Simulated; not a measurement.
# PdF6Cd, r2SCAN: a self-consistent calculation at fixed positions

Program: an electronic-structure code (development build), plane waves with its own PAW datasets. The cell is a known structure type with other elements put in, at an estimated volume. It was generated, and needn't be a real material.

## Input

Lengths are in Å, energies in eV and positions fractional. Keys for the starting density, mixing and convergence are left out.

```yaml
crystal:
  lattice:
    - [2.570047, 4.451445, 0.0]
    - [-2.570047, 4.451445, 0.0]
    - [0.0, -2.96763, 4.754762]
  atoms:
    - { symbol: Pd, position: [0.0, 0.0, 0.0] }
    - { symbol: F, position: [0.234, 0.644, 0.745] }
    - { symbol: F, position: [0.867, 0.234, 0.745] }
    - { symbol: F, position: [0.644, 0.867, 0.745] }
    - { symbol: F, position: [0.766, 0.356, 0.255] }
    - { symbol: F, position: [0.133, 0.766, 0.255] }
    - { symbol: F, position: [0.356, 0.133, 0.255] }
    - { symbol: Cd, position: [0.5, 0.5, 0.5] }
kpoints:
  mp_grid: { grid: [4, 4, 4], shift: [0.0, 0.0, 0.0] }
magnetization:
  spin_polarized: false
scf:
  occupations: { method: fermi_dirac }
  lower_state_search: "off"
hamiltonian:
  pseudopotentials: { kind: paw }
  xc: r2scan
basis:
  ecutwfc: 500
```

## Result

- Free energy: -20108.7641 eV per cell, -2513.5955 eV per atom (its zero depends on the PAW datasets)
- Energy extrapolated to zero smearing: -20108.7640 eV per cell
- Valence electrons: 80
- k-points at the start of the run: 14
- Spin: not polarised

Electrons near each atom are the smooth valence density's integral over a sphere (radii in Å: Pd 1.40, F 0.96, Cd 1.40). The spheres may overlap, only waves up to 11 Å⁻¹ are summed, and the values aren't ionic charges.

| Atom | Electrons |
|---|---|
| Pd 1 | 17.73 |
| F 2 | 6.75 |
| F 3 | 6.75 |
| F 4 | 6.75 |
| F 5 | 6.75 |
| F 6 | 6.75 |
| F 7 | 6.75 |
| Cd 8 | 19.29 |

Long-wave Fourier components of the smooth valence density, as its integral over the cell times exp(-iG·r), in electrons:

| h k l | d, Å | Re | Im |
|---|---|---|---|
| 0 0 1 | 4.755 | -3.27 | 0.00 |
| 1 0 0 | 4.249 | -0.18 | 0.00 |
| 0 1 0 | 4.249 | -0.18 | 0.00 |
| 1 1 -1 | 4.249 | -0.18 | 0.00 |
| 0 1 -1 | 3.776 | 34.5 | 0.00 |
| 1 0 -1 | 3.776 | 34.5 | 0.00 |
| 1 1 0 | 3.776 | 34.5 | 0.00 |
| 1 0 1 | 2.783 | 17.7 | 0.00 |
| 0 1 1 | 2.783 | 17.7 | 0.00 |
| 1 1 -2 | 2.783 | 17.7 | 0.00 |
| 1 -1 0 | 2.570 | 8.60 | 0.00 |
| 2 1 -1 | 2.570 | 8.60 | 0.00 |
| 1 2 -1 | 2.570 | 8.60 | 0.00 |
| 0 1 -2 | 2.402 | -3.83 | 0.00 |

This state isn't known to be the ground state.
